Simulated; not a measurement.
# Hf2Cd4, a composed functional: a self-consistent calculation at fixed positions

Program: an electronic-structure code (development build), plane waves with its own PAW datasets. The cell is a known structure type with other elements put in, then strained and with its atoms displaced. It was generated, and needn't be a real material.

## Input

Lengths are in Å, energies in eV and positions fractional. Keys for the starting density, mixing and convergence are left out.

```yaml
crystal:
  lattice:
    - [0.031127, 4.115806, 4.156278]
    - [4.170823, 0.017664, 4.16974]
    - [4.173121, 4.131567, 0.015366]
  atoms:
    - { symbol: Hf, position: [0.019093, 0.980455, 0.040245] }
    - { symbol: Hf, position: [0.246058, 0.200923, 0.268525] }
    - { symbol: Cd, position: [0.610798, 0.627674, 0.642838] }
    - { symbol: Cd, position: [0.154694, 0.607682, 0.643754] }
    - { symbol: Cd, position: [0.625804, 0.565945, 0.174808] }
    - { symbol: Cd, position: [0.61531, 0.180059, 0.555145] }
kpoints:
  mp_grid: { grid: [4, 4, 4], shift: [0.5, 0.0, 0.0] }
magnetization:
  spin_polarized: false
scf:
  occupations: { method: fermi_dirac, width: 0.1152 }
  lower_state_search: "off"
hamiltonian:
  pseudopotentials: { kind: paw }
  xc: { exchange: { rpbe: 0.61, pbe: 0.39 }, correlation: lyp }
basis:
  ecutwfc: 420
```

## Result

- Free energy: -64455.7655 eV per cell, -10742.6276 eV per atom (its zero depends on the PAW datasets)
- Energy extrapolated to zero smearing: -64455.6088 eV per cell
- Valence electrons: 132
- k-points at the start of the run: 32
- Spin: not polarised

Electrons near each atom are the smooth valence density's integral over a sphere (radii in Å: Hf 1.40, Cd 1.40). The spheres may overlap, only waves up to 11 Å⁻¹ are summed, and the values aren't ionic charges.

| Atom | Electrons |
|---|---|
| Hf 1 | 23.67 |
| Hf 2 | 23.69 |
| Cd 3 | 18.82 |
| Cd 4 | 18.89 |
| Cd 5 | 19.07 |
| Cd 6 | 19.10 |

Long-wave Fourier components of the smooth valence density, as its integral over the cell times exp(-iG·r), in electrons:

| h k l | d, Å | Re | Im |
|---|---|---|---|
| 1 1 1 | 4.808 | -6.54 | -8.31 |
| 0 0 1 | 4.784 | -10.6 | -9.87 |
| 0 1 0 | 4.780 | -4.97 | -3.81 |
| 1 0 0 | 4.760 | -5.80 | -4.27 |
| 0 1 1 | 4.156 | -4.45 | -6.64 |
| 1 1 0 | 4.155 | 13.8 | -6.31 |
| 1 0 1 | 4.115 | 15.7 | -5.21 |
| 1 2 1 | 2.949 | 30.6 | 14.0 |
| 1 1 2 | 2.936 | 29.4 | 2.24 |
| 1 0 -1 | 2.928 | 33.1 | -0.69 |
| 2 1 1 | 2.924 | 32.8 | 5.66 |
| 0 1 -1 | 2.923 | 37.7 | 18.5 |
| 1 -1 0 | 2.912 | 33.3 | -13.7 |
| 1 2 2 | 2.514 | 39.6 | -32.7 |

This state isn't known to be the ground state.
